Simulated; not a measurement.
# As2Mn2Rb2, PBE: a self-consistent calculation at fixed positions

Program: an electronic-structure code (development build), plane waves with its own PAW datasets. The cell matches entry 1521904 of the Crystallography Open Database, at 1.013 times its volume per atom.

## Input

Lengths are in Å, energies in eV and positions fractional. Keys for the starting density, mixing and convergence are left out.

```yaml
crystal:
  lattice:
    - [4.418895, 0.0, 0.0]
    - [0.0, 4.418895, 0.0]
    - [0.0, 0.0, 8.09863]
  atoms:
    - { symbol: As, position: [0.0, 0.5, 0.1884] }
    - { symbol: As, position: [0.5, 0.0, 0.8116] }
    - { symbol: Mn, position: [0.0, 0.0, 0.0] }
    - { symbol: Mn, position: [0.5, 0.5, 0.0] }
    - { symbol: Rb, position: [0.0, 0.5, 0.6434] }
    - { symbol: Rb, position: [0.5, 0.0, 0.3566] }
kpoints:
  mp_grid: { grid: [4, 4, 3], shift: [0.0, 0.0, 0.5] }
magnetization:
  spin_polarized: false
scf:
  occupations: { method: fermi_dirac, width: 0.0304 }
  lower_state_search: "off"
hamiltonian:
  pseudopotentials: { kind: paw }
  xc: pbe
basis:
  ecutwfc: 420
```

## Result

- Free energy: -24043.1378 eV per cell, -4007.1896 eV per atom (its zero depends on the PAW datasets)
- Energy extrapolated to zero smearing: -24043.1139 eV per cell
- Valence electrons: 78
- k-points at the start of the run: 12
- Spin: not polarised

Electrons near each atom are the smooth valence density's integral over a sphere (radii in Å: As 1.40, Mn 1.40, Rb 1.40). The spheres may overlap, only waves up to 11 Å⁻¹ are summed, and the values aren't ionic charges.

| Atom | Electrons |
|---|---|
| As 1 | 14.01 |
| As 2 | 14.01 |
| Mn 3 | 14.10 |
| Mn 4 | 14.10 |
| Rb 5 | 7.49 |
| Rb 6 | 7.49 |

Long-wave Fourier components of the smooth valence density, as the integral over the cell of the density times exp(-iG·r), in electrons:

| h k l | d, Å | Re | Im |
|---|---|---|---|
| 0 0 1 | 8.099 | 29.4 | 0.00 |
| 0 0 2 | 4.049 | 4.29 | 0.00 |
| 0 1 1 | 3.879 | 0.00 | 13.1 |
| 0 1 -1 | 3.879 | 0.00 | -13.1 |
| 1 0 1 | 3.879 | 0.00 | -13.1 |
| 1 0 -1 | 3.879 | 0.00 | 13.1 |
| 1 1 0 | 3.125 | -8.25 | 0.00 |
| 1 -1 0 | 3.125 | -8.25 | 0.00 |
| 0 1 2 | 2.985 | 0.00 | 21.9 |
| 0 1 -2 | 2.985 | 0.00 | -21.9 |
| 1 0 2 | 2.985 | 0.00 | -21.9 |
| 1 0 -2 | 2.985 | 0.00 | 21.9 |
| 1 1 1 | 2.915 | 18.1 | 0.00 |
| 1 1 -1 | 2.915 | 18.1 | 0.00 |

This state isn't known to be the ground state. Spin polarisation was switched off, and a magnetic state may lie much lower.
